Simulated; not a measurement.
# Ca2Ni2Ge2H2, r2SCAN: a self-consistent calculation at fixed positions

Program: an electronic-structure code (development build), plane waves with its own PAW datasets. The cell matches entry 4118243 of the Crystallography Open Database, at 1.010 times its volume per atom.

## Input

Lengths are in Å, energies in eV and positions fractional. Keys for the starting density, mixing and convergence are left out.

```yaml
crystal:
  lattice:
    - [4.012311, 0.0, 0.0]
    - [0.0, 4.012311, 0.0]
    - [0.0, 0.0, 7.784515]
  atoms:
    - { symbol: Ca, position: [0.25, 0.25, 0.15473] }
    - { symbol: Ca, position: [0.75, 0.75, 0.84527] }
    - { symbol: Ni, position: [0.75, 0.25, 0.5] }
    - { symbol: Ni, position: [0.25, 0.75, 0.5] }
    - { symbol: Ge, position: [0.25, 0.25, 0.65441] }
    - { symbol: Ge, position: [0.75, 0.75, 0.34559] }
    - { symbol: H, position: [0.75, 0.25, 0.0] }
    - { symbol: H, position: [0.25, 0.75, 0.0] }
kpoints:
  mp_grid: { grid: [5, 5, 3], shift: [0.0, 0.0, 0.0] }
magnetization:
  spin_polarized: false
scf:
  occupations: { method: fermi_dirac, width: 0.1042 }
  lower_state_search: "off"
hamiltonian:
  pseudopotentials: { kind: paw }
  xc: r2scan
basis:
  ecutwfc: 500
```

## Result

- Free energy: -23976.2037 eV per cell, -2997.0255 eV per atom (its zero depends on the PAW datasets)
- Energy extrapolated to zero smearing: -23976.1457 eV per cell
- Valence electrons: 86
- k-points at the start of the run: 12
- Spin: not polarised

Electrons near each atom are the smooth valence density's integral over a sphere (radii in Å: Ca 1.40, Ni 1.38, Ge 1.40, H 0.66). The spheres may overlap, only waves up to 11 Å⁻¹ are summed, and the values aren't ionic charges.

| Atom | Electrons |
|---|---|
| Ca 1 | 8.37 |
| Ca 2 | 8.37 |
| Ni 3 | 17.81 |
| Ni 4 | 17.81 |
| Ge 5 | 13.21 |
| Ge 6 | 13.21 |
| H 7 | 0.67 |
| H 8 | 0.67 |

Long-wave Fourier components of the smooth valence density, as its integral over the cell times exp(-iG·r), in electrons:

| h k l | d, Å | Re | Im |
|---|---|---|---|
| 0 0 1 | 7.785 | -37.2 | 0.00 |
| 0 0 2 | 3.892 | 19.1 | 0.00 |
| 0 1 1 | 3.566 | 6.98 | 0.00 |
| 0 1 -1 | 3.566 | -6.98 | 0.00 |
| 1 0 1 | 3.566 | 6.98 | 0.00 |
| 1 0 -1 | 3.566 | -6.98 | 0.00 |
| 1 1 0 | 2.837 | -1.34 | 0.00 |
| 1 -1 0 | 2.837 | 1.34 | 0.00 |
| 0 1 2 | 2.794 | -27.1 | 0.00 |
| 0 1 -2 | 2.794 | 27.1 | 0.00 |
| 1 0 2 | 2.794 | -27.1 | 0.00 |
| 1 0 -2 | 2.794 | 27.1 | 0.00 |
| 1 1 1 | 2.666 | -19.7 | 0.00 |
| 1 1 -1 | 2.666 | -19.7 | 0.00 |

This state isn't known to be the ground state.
